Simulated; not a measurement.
# Pt4La4In4, PBE: a self-consistent calculation at fixed positions

Program: an electronic-structure code (development build), plane waves with its own PAW datasets. The cell is a known structure type with other elements put in, then strained and with its atoms displaced. It was generated, and needn't be a real material.

## Input

Lengths are in Å, energies in eV and positions fractional. Keys for the starting density, mixing and convergence are left out.

```yaml
crystal:
  lattice:
    - [7.606942, -0.007287, 0.056074]
    - [-0.004493, 4.64968, -0.019888]
    - [0.05971, -0.03435, 8.064838]
  atoms:
    - { symbol: Pt, position: [0.707655, 0.252767, 0.59101] }
    - { symbol: Pt, position: [0.792439, 0.738168, 0.093121] }
    - { symbol: Pt, position: [0.206114, 0.240179, 0.913051] }
    - { symbol: Pt, position: [0.294044, 0.747679, 0.417905] }
    - { symbol: La, position: [0.492566, 0.250795, 0.191021] }
    - { symbol: La, position: [0.010909, 0.748427, 0.688338] }
    - { symbol: La, position: [0.992377, 0.256283, 0.311605] }
    - { symbol: La, position: [0.502315, 0.748421, 0.806949] }
    - { symbol: In, position: [0.828004, 0.242792, 0.925094] }
    - { symbol: In, position: [0.674625, 0.745666, 0.42288] }
    - { symbol: In, position: [0.319258, 0.255164, 0.582016] }
    - { symbol: In, position: [0.184004, 0.733107, 0.07943] }
kpoints:
  mp_grid: { grid: [3, 4, 3], shift: [0.5, 0.0, 0.0] }
magnetization:
  spin_polarized: false
scf:
  occupations: { method: fermi_dirac }
  lower_state_search: "off"
hamiltonian:
  pseudopotentials: { kind: paw }
  xc: pbe
basis:
  ecutwfc: 420
```

## Result

- Free energy: -97494.4753 eV per cell, -8124.5396 eV per atom (its zero depends on the PAW datasets)
- Energy extrapolated to zero smearing: -97494.3294 eV per cell
- Valence electrons: 168
- k-points at the start of the run: 19
- Spin: not polarised

Electrons near each atom are the smooth valence density's integral over a sphere (radii in Å: Pt 1.40, La 1.40, In 1.40). The spheres may overlap, only waves up to 11 Å⁻¹ are summed, and the values aren't ionic charges.

| Atom | Electrons |
|---|---|
| Pt 1 | 16.99 |
| Pt 2 | 16.98 |
| Pt 3 | 17.01 |
| Pt 4 | 17.01 |
| La 5 | 8.21 |
| La 6 | 8.22 |
| La 7 | 8.22 |
| La 8 | 8.21 |
| In 9 | 11.65 |
| In 10 | 11.66 |
| In 11 | 11.68 |
| In 12 | 11.66 |

Long-wave Fourier components of the smooth valence density, as its integral over the cell times exp(-iG·r), in electrons:

| h k l | d, Å | Re | Im |
|---|---|---|---|
| 0 0 1 | 8.064 | -0.61 | 0.32 |
| 1 0 0 | 7.606 | -0.07 | -0.99 |
| 1 0 1 | 5.574 | 20.6 | -0.04 |
| 1 0 -1 | 5.493 | 18.1 | -0.13 |
| 0 1 0 | 4.649 | -2.31 | -0.05 |
| 0 1 -1 | 4.043 | -23.6 | -2.81 |
| 0 0 2 | 4.032 | 27.2 | -1.91 |
| 0 1 1 | 4.013 | 24.2 | 0.68 |
| 1 -1 0 | 3.970 | -0.42 | 0.76 |
| 1 1 0 | 3.964 | 0.26 | -1.72 |
| 2 0 0 | 3.803 | -44.9 | 0.59 |
| 1 0 2 | 3.584 | 16.9 | -0.91 |
| 1 -1 1 | 3.583 | 13.6 | -0.17 |
| 1 1 1 | 3.558 | -14.1 | 0.84 |

This state isn't known to be the ground state.
